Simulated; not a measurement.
# Sn2MgGd6, PBE: a self-consistent calculation at fixed positions

Program: an electronic-structure code (development build), plane waves with its own PAW datasets. The cell is a known structure type with other elements put in, then strained and with its atoms displaced. It was generated, and needn't be a real material.

## Input

Lengths are in Å, energies in eV and positions fractional. Keys for the starting density, mixing and convergence are left out.

```yaml
crystal:
  lattice:
    - [0.000389, 5.830567, -0.000193]
    - [5.366469, -2.914926, 0.005257]
    - [1.383542, 0.000418, -9.808486]
  atoms:
    - { symbol: Sn, position: [0.146448, 0.285549, 0.7511] }
    - { symbol: Sn, position: [0.852802, 0.69491, 0.268076] }
    - { symbol: Mg, position: [0.965387, 0.977901, 0.01479] }
    - { symbol: Gd, position: [0.455334, 0.961305, 0.71985] }
    - { symbol: Gd, position: [0.52488, 0.050805, 0.30453] }
    - { symbol: Gd, position: [0.257803, 0.545974, 0.082183] }
    - { symbol: Gd, position: [0.719948, 0.403354, 0.93808] }
    - { symbol: Gd, position: [0.172099, 0.321295, 0.421352] }
    - { symbol: Gd, position: [0.846768, 0.622152, 0.583721] }
kpoints:
  mp_grid: { grid: [4, 4, 2], shift: [0.0, 0.0, 0.0] }
magnetization:
  spin_polarized: false
scf:
  occupations: { method: fermi_dirac }
  lower_state_search: "off"
hamiltonian:
  pseudopotentials: { kind: paw }
  xc: pbe
basis:
  ecutwfc: 420
```

## Result

- Free energy: -69925.6014 eV per cell, -7769.5113 eV per atom (its zero depends on the PAW datasets)
- Energy extrapolated to zero smearing: -69923.0107 eV per cell
- Valence electrons: 146
- k-points at the start of the run: 20
- Spin: not polarised

Electrons near each atom are the smooth valence density's integral over a sphere (radii in Å: Sn 1.40, Mg 1.40, Gd 1.40). The spheres may overlap, only waves up to 11 Å⁻¹ are summed, and the values aren't ionic charges.

| Atom | Electrons |
|---|---|
| Sn 1 | 12.23 |
| Sn 2 | 12.26 |
| Mg 3 | 8.93 |
| Gd 4 | 15.78 |
| Gd 5 | 15.77 |
| Gd 6 | 15.84 |
| Gd 7 | 15.85 |
| Gd 8 | 15.81 |
| Gd 9 | 15.81 |

Long-wave Fourier components of the smooth valence density, as its integral over the cell times exp(-iG·r), in electrons:

| h k l | d, Å | Re | Im |
|---|---|---|---|
| 0 0 1 | 9.810 | 0.12 | -1.59 |
| 0 1 0 | 5.315 | -12.7 | -7.57 |
| 1 0 0 | 5.112 | 5.65 | -1.01 |
| 1 -1 0 | 5.112 | -5.14 | -4.85 |
| 0 1 1 | 4.971 | 1.30 | 0.97 |
| 0 0 2 | 4.905 | -5.57 | 2.14 |
| 1 0 1 | 4.663 | -1.16 | 1.63 |
| 1 -1 -1 | 4.662 | -7.00 | 8.41 |
| 0 1 -1 | 4.423 | -13.9 | -1.79 |
| 1 0 -1 | 4.414 | -0.73 | 2.85 |
| 1 -1 1 | 4.414 | 2.33 | 0.87 |
| 0 1 2 | 3.883 | -1.53 | 3.99 |
| 1 0 2 | 3.664 | 15.9 | -0.86 |
| 1 -1 -2 | 3.663 | 14.5 | 0.49 |

This state isn't known to be the ground state.
